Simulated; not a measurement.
# CdTiO3, ωPBEh: a self-consistent calculation at fixed positions

Program: an electronic-structure code (development build), plane waves with its own PAW datasets. The cell matches entry 1010902 of the Crystallography Open Database, at 1.040 times its volume per atom.

## Input

Lengths are in Å, energies in eV and positions fractional. Keys for the starting density, mixing and convergence are left out.

```yaml
crystal:
  lattice:
    - [3.79888882, 0.0, 0.0]
    - [0.0, 3.79888882, 0.0]
    - [0.0, 0.0, 3.79888882]
  atoms:
    - { symbol: Cd, position: [0.0, 0.0, 0.0], spin: 0.0 }
    - { symbol: Ti, position: [0.5, 0.5, 0.5], spin: 1.0 }
    - { symbol: O, position: [0.0, 0.0, 0.5], spin: 0.0 }
    - { symbol: O, position: [0.5, 0.0, 0.0], spin: 0.0 }
    - { symbol: O, position: [0.0, 0.5, 0.0], spin: 0.0 }
kpoints:
  mp_grid: { grid: [3, 3, 3], shift: [0, 0, 0] }
magnetization:
  spin_polarized: true
scf:
  occupations: { method: fermi_dirac, width: 0.0627 }
hamiltonian:
  pseudopotentials: { kind: paw }
  xc: wpbeh
basis:
  ecutwfc: 420
```

## Result

The hybrid ran on the mesh above. Its free energy and density were then corrected to a 5×5×5 mesh, by adding the change that a PBE run showed between the two meshes.

- Free energy: -12450.5370 eV per cell, -2490.1074 eV per atom (its zero depends on the PAW datasets)
- Valence electrons: 50
- k-points at the start of the run: 4
- Spin: collinear
- Total spin moment of the cell: about 1.8 μB

Electrons near each atom are the smooth valence density's integral over a sphere (radii in Å: Cd 1.40, Ti 1.40, O 0.95). The spheres may overlap, only waves up to 11 Å⁻¹ are summed, and the values aren't ionic charges. The spin moments are the program's own, from other spheres that don't overlap.

| Atom | Electrons | Spin moment, μB |
|---|---|---|
| Cd 1 | 20.56 | 0.02 |
| Ti 2 | 10.29 | 1.70 |
| O 3 | 5.78 | 0.03 |
| O 4 | 5.78 | 0.03 |
| O 5 | 5.78 | 0.03 |

Long-wave Fourier components of the smooth valence density, as the integral over the cell of the density times exp(-iG·r), in electrons:

| h k l | d, Å | Re | Im |
|---|---|---|---|
| 0 0 1 | 3.799 | 11.8 | 0.00 |
| 0 1 0 | 3.799 | 11.8 | 0.00 |
| 1 0 0 | 3.799 | 11.8 | 0.00 |
| 0 1 1 | 2.686 | 14.8 | 0.00 |
| 0 1 -1 | 2.686 | 14.8 | 0.00 |
| 1 0 1 | 2.686 | 14.8 | 0.00 |
| 1 0 -1 | 2.686 | 14.8 | 0.00 |
| 1 1 0 | 2.686 | 14.8 | 0.00 |
| 1 -1 0 | 2.686 | 14.8 | 0.00 |
| 1 1 1 | 2.193 | -5.41 | 0.00 |
| 1 1 -1 | 2.193 | -5.41 | 0.00 |
| 1 -1 1 | 2.193 | -5.41 | 0.00 |
| 1 -1 -1 | 2.193 | -5.41 | 0.00 |
| 0 0 2 | 1.899 | 21.8 | 0.00 |

This state isn't known to be the ground state. The atoms' spin moments are those before the correction to the finer mesh. A hybrid can settle in a wrong state on a partly filled d or f shell, so these values are doubtful.
